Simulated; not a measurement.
# I2Zn2O7H2, PBE: a self-consistent calculation at fixed positions

Program: an electronic-structure code (development build), plane waves with its own PAW datasets. The cell is a crystal's, with a point defect. It was generated, and needn't be a real material.

## Input

Lengths are in Å, energies in eV and positions fractional. Keys for the starting density, mixing and convergence are left out.

```yaml
crystal:
  lattice:
    - [4.603241, -0.00039, 0.002323]
    - [2.302089, -5.523484, 0.000939]
    - [-0.001078, -0.000251, -6.220367]
  atoms:
    - { symbol: I, position: [0.758031, 0.384724, 0.638451] }
    - { symbol: I, position: [0.160237, 0.620327, 0.153982] }
    - { symbol: Zn, position: [0.464639, 0.999207, 0.894302] }
    - { symbol: Zn, position: [0.470143, 0.997637, 0.400694] }
    - { symbol: O, position: [0.699319, 0.118338, 0.637472] }
    - { symbol: O, position: [0.043822, 0.3104, 0.442406] }
    - { symbol: O, position: [0.351816, 0.684737, 0.921335] }
    - { symbol: O, position: [0.585438, 0.317484, 0.420265] }
    - { symbol: O, position: [0.898765, 0.683919, 0.926056] }
    - { symbol: O, position: [0.214649, 0.176467, 0.153247] }
    - { symbol: O, position: [0.390139, 0.818667, 0.641067] }
    - { symbol: H, position: [0.032427, 0.332289, 0.138257] }
    - { symbol: H, position: [0.365253, 0.665583, 0.638897] }
kpoints:
  mp_grid: { grid: [4, 3, 3], shift: [0.0, 0.5, 0.0] }
magnetization:
  spin_polarized: false
scf:
  occupations: { method: fermi_dirac }
  lower_state_search: "off"
hamiltonian:
  pseudopotentials: { kind: paw }
  xc: pbe
basis:
  ecutwfc: 420
```

## Result

- Free energy: -25645.0661 eV per cell, -1972.6974 eV per atom (its zero depends on the PAW datasets)
- Energy extrapolated to zero smearing: -25645.0293 eV per cell
- Valence electrons: 102
- k-points at the start of the run: 19
- Spin: not polarised

Electrons near each atom are the smooth valence density's integral over a sphere (radii in Å: I 1.40, Zn 1.40, O 0.95, H 0.66). The spheres may overlap, only waves up to 11 Å⁻¹ are summed, and the values aren't ionic charges.

| Atom | Electrons |
|---|---|
| I 1 | 17.07 |
| I 2 | 15.86 |
| Zn 3 | 11.40 |
| Zn 4 | 11.51 |
| O 5 | 5.92 |
| O 6 | 5.88 |
| O 7 | 5.79 |
| O 8 | 5.93 |
| O 9 | 5.76 |
| O 10 | 5.84 |
| O 11 | 5.88 |
| H 12 | 1.02 |
| H 13 | 1.11 |

Long-wave Fourier components of the smooth valence density, as its integral over the cell times exp(-iG·r), in electrons:

| h k l | d, Å | Re | Im |
|---|---|---|---|
| 0 0 1 | 6.220 | -5.48 | 3.88 |
| 0 1 0 | 5.523 | -0.41 | -3.05 |
| 1 1 0 | 4.249 | -7.45 | -5.53 |
| 1 0 0 | 4.249 | -14.2 | -6.17 |
| 0 1 1 | 4.130 | -2.82 | 26.1 |
| 0 1 -1 | 4.130 | -1.08 | 19.7 |
| 1 1 -1 | 3.510 | -21.1 | 3.12 |
| 1 0 -1 | 3.510 | 27.8 | -8.20 |
| 1 1 1 | 3.508 | 4.58 | 21.2 |
| 1 0 1 | 3.507 | -11.6 | -27.7 |
| 0 0 2 | 3.110 | 7.04 | -3.18 |
| 1 2 0 | 2.876 | -31.7 | -4.46 |
| 1 -1 0 | 2.875 | -37.7 | -4.29 |
| 0 2 0 | 2.762 | 0.78 | -4.01 |

This state isn't known to be the ground state.
